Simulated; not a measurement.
# Sn4Br4Hg6, BLYP: a self-consistent calculation at fixed positions

Program: an electronic-structure code (development build), plane waves with its own PAW datasets. The cell is a known structure type with other elements put in, then strained and with its atoms displaced. It was generated, and needn't be a real material.

## Input

Lengths are in Å, energies in eV and positions fractional. Keys for the starting density, mixing and convergence are left out.

```yaml
crystal:
  lattice:
    - [-4.649545, 4.689727, 4.672682]
    - [4.644072, -4.696984, 4.674466]
    - [4.650944, 4.698383, -4.679939]
  atoms:
    - { symbol: Sn, position: [0.544141, 0.555008, 0.536145] }
    - { symbol: Sn, position: [0.48929, 0.011608, 0.970734] }
    - { symbol: Sn, position: [0.956558, 0.496282, 0.014591] }
    - { symbol: Sn, position: [0.992764, 0.967843, 0.523398] }
    - { symbol: Br, position: [0.056206, 0.049826, 0.052376] }
    - { symbol: Br, position: [0.48146, 0.980614, 0.466661] }
    - { symbol: Br, position: [0.473128, 0.492803, 0.012196] }
    - { symbol: Br, position: [0.970513, 0.43094, 0.487636] }
    - { symbol: Hg, position: [0.276594, 0.57756, 0.307169] }
    - { symbol: Hg, position: [0.756909, 0.935046, 0.218696] }
    - { symbol: Hg, position: [0.285474, 0.25065, 0.534734] }
    - { symbol: Hg, position: [0.197932, 0.743362, 0.919417] }
    - { symbol: Hg, position: [0.577353, 0.300266, 0.250855] }
    - { symbol: Hg, position: [0.945171, 0.217623, 0.773821] }
kpoints:
  mp_grid: { grid: [3, 3, 3], shift: [0.0, 0.0, 0.5] }
magnetization:
  spin_polarized: false
scf:
  occupations: { method: fermi_dirac }
  lower_state_search: "off"
hamiltonian:
  pseudopotentials: { kind: paw }
  xc: blyp
basis:
  ecutwfc: 420
```

## Result

- Free energy: -118380.6425 eV per cell, -8455.7602 eV per atom (its zero depends on the PAW datasets)
- Energy extrapolated to zero smearing: -118380.4889 eV per cell
- Valence electrons: 204
- k-points at the start of the run: 14
- Spin: not polarised

Electrons near each atom are the smooth valence density's integral over a sphere (radii in Å: Sn 1.40, Br 1.40, Hg 1.40). The spheres may overlap, only waves up to 11 Å⁻¹ are summed, and the values aren't ionic charges.

| Atom | Electrons |
|---|---|
| Sn 1 | 12.37 |
| Sn 2 | 12.57 |
| Sn 3 | 12.43 |
| Sn 4 | 12.42 |
| Br 5 | 6.04 |
| Br 6 | 6.08 |
| Br 7 | 6.05 |
| Br 8 | 6.09 |
| Hg 9 | 18.81 |
| Hg 10 | 18.71 |
| Hg 11 | 18.67 |
| Hg 12 | 18.74 |
| Hg 13 | 18.87 |
| Hg 14 | 18.82 |

Long-wave Fourier components of the smooth valence density, as its integral over the cell times exp(-iG·r), in electrons:

| h k l | d, Å | Re | Im |
|---|---|---|---|
| 0 1 -1 | 6.629 | -1.56 | 13.5 |
| 1 0 0 | 6.619 | 0.32 | -16.1 |
| 0 0 1 | 6.606 | -2.03 | -20.4 |
| 1 -1 0 | 6.604 | -2.58 | 20.5 |
| 1 0 -1 | 6.595 | -3.01 | -23.6 |
| 0 1 0 | 6.587 | -1.45 | -17.6 |
| 1 -1 1 | 4.694 | -49.0 | -8.04 |
| 1 1 -1 | 4.674 | -44.9 | 1.14 |
| 1 -1 -1 | 4.647 | -48.9 | -1.27 |
| 0 1 -2 | 3.827 | 13.3 | 20.8 |
| 1 -2 1 | 3.824 | -16.6 | -40.6 |
| 2 -1 0 | 3.822 | -9.98 | 28.8 |
| 1 0 1 | 3.821 | 21.1 | 33.4 |
| 1 1 -2 | 3.819 | -23.1 | -39.2 |

This state isn't known to be the ground state.
